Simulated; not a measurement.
# NbLiCs2Cl6, PBE +U: a self-consistent calculation at fixed positions

Program: an electronic-structure code (development build), plane waves with its own PAW datasets. The cell is a known structure type with other elements put in, at an estimated volume. It was generated, and needn't be a real material.

## Input

Lengths are in Å, energies in eV and positions fractional. Keys for the starting density, mixing and convergence are left out.

```yaml
crystal:
  lattice:
    - [0.0, 4.97882262, 4.97882262]
    - [4.97882262, 0.0, 4.97882262]
    - [4.97882262, 4.97882262, 0.0]
  atoms:
    - { symbol: Nb, position: [0.0, 0.0, 0.0], spin: 2.0 }
    - { symbol: Li, position: [0.5, 0.5, 0.5] }
    - { symbol: Cs, position: [0.25, 0.25, 0.25] }
    - { symbol: Cs, position: [0.75, 0.75, 0.75] }
    - { symbol: Cl, position: [0.748050613, 0.251949387, 0.251949387] }
    - { symbol: Cl, position: [0.251949387, 0.748050613, 0.748050613] }
    - { symbol: Cl, position: [0.251949387, 0.748050613, 0.251949387] }
    - { symbol: Cl, position: [0.748050613, 0.251949387, 0.748050613] }
    - { symbol: Cl, position: [0.251949387, 0.251949387, 0.748050613] }
    - { symbol: Cl, position: [0.748050613, 0.748050613, 0.251949387] }
kpoints:
  mp_grid: { grid: [3, 3, 3], shift: [0.0, 0.0, 0.0] }
magnetization:
  spin_polarized: true
scf:
  occupations: { method: fermi_dirac }
hamiltonian:
  pseudopotentials: { kind: paw }
  xc: pbe
  hubbard:
    projectors: all-electron-ortho-atomic
    sites: [{ species: Nb, l: d, u_eff: 2.02 }]
basis:
  ecutwfc: 420
```

## Result

- Free energy: -22590.2130 eV per cell, -2259.0213 eV per atom (its zero depends on the PAW datasets)
- Energy extrapolated to zero smearing: -22590.2115 eV per cell
- Valence electrons: 76
- k-points at the start of the run: 14 (the crystal's symmetry wasn't imposed)
- Spin: collinear
- Total spin moment of the cell: about 2.0 μB

Electrons near each atom are the smooth valence density's integral over a sphere (radii in Å: Nb 1.40, Li 1.40, Cs 1.40, Cl 1.28). The spheres may overlap, only waves up to 11 Å⁻¹ are summed, and the values aren't ionic charges. The spin moments are the program's own, from other spheres that don't overlap.

| Atom | Electrons | Spin moment, μB |
|---|---|---|
| Nb 1 | 11.16 | 1.28 |
| Li 2 | 2.81 | 0.00 |
| Cs 3 | 6.71 | 0.00 |
| Cs 4 | 6.71 | 0.00 |
| Cl 5 | 6.28 | 0.01 |
| Cl 6 | 6.28 | 0.01 |
| Cl 7 | 6.28 | 0.01 |
| Cl 8 | 6.28 | 0.01 |
| Cl 9 | 6.28 | 0.01 |
| Cl 10 | 6.28 | 0.01 |

Eigenvalues of the Hubbard occupation matrices (spin up; spin down):

- Nb 1 4d: 0.18 0.31 0.31 0.98 0.98; 0.12 0.12 0.14 0.28 0.28

Long-wave Fourier components of the smooth valence density, as its integral over the cell times exp(-iG·r), in electrons:

| h k l | d, Å | Re | Im |
|---|---|---|---|
| 0 1 0 | 5.749 | 7.62 | 0.00 |
| 1 0 0 | 5.749 | 7.59 | 0.00 |
| 1 1 1 | 5.749 | 7.59 | 0.00 |
| 0 0 1 | 5.749 | 7.59 | 0.00 |
| 0 1 1 | 4.979 | 11.5 | 0.00 |
| 1 0 1 | 4.979 | 11.5 | 0.00 |
| 1 1 0 | 4.979 | 11.5 | 0.00 |
| 0 1 -1 | 3.521 | 9.10 | 0.00 |
| 1 0 -1 | 3.521 | 8.96 | 0.00 |
| 1 1 2 | 3.521 | 8.96 | 0.00 |
| 1 2 1 | 3.521 | 9.10 | 0.00 |
| 1 -1 0 | 3.521 | 9.10 | 0.00 |
| 2 1 1 | 3.521 | 8.96 | 0.00 |
| 0 1 2 | 3.002 | 4.93 | 0.00 |

This state isn't known to be the ground state.
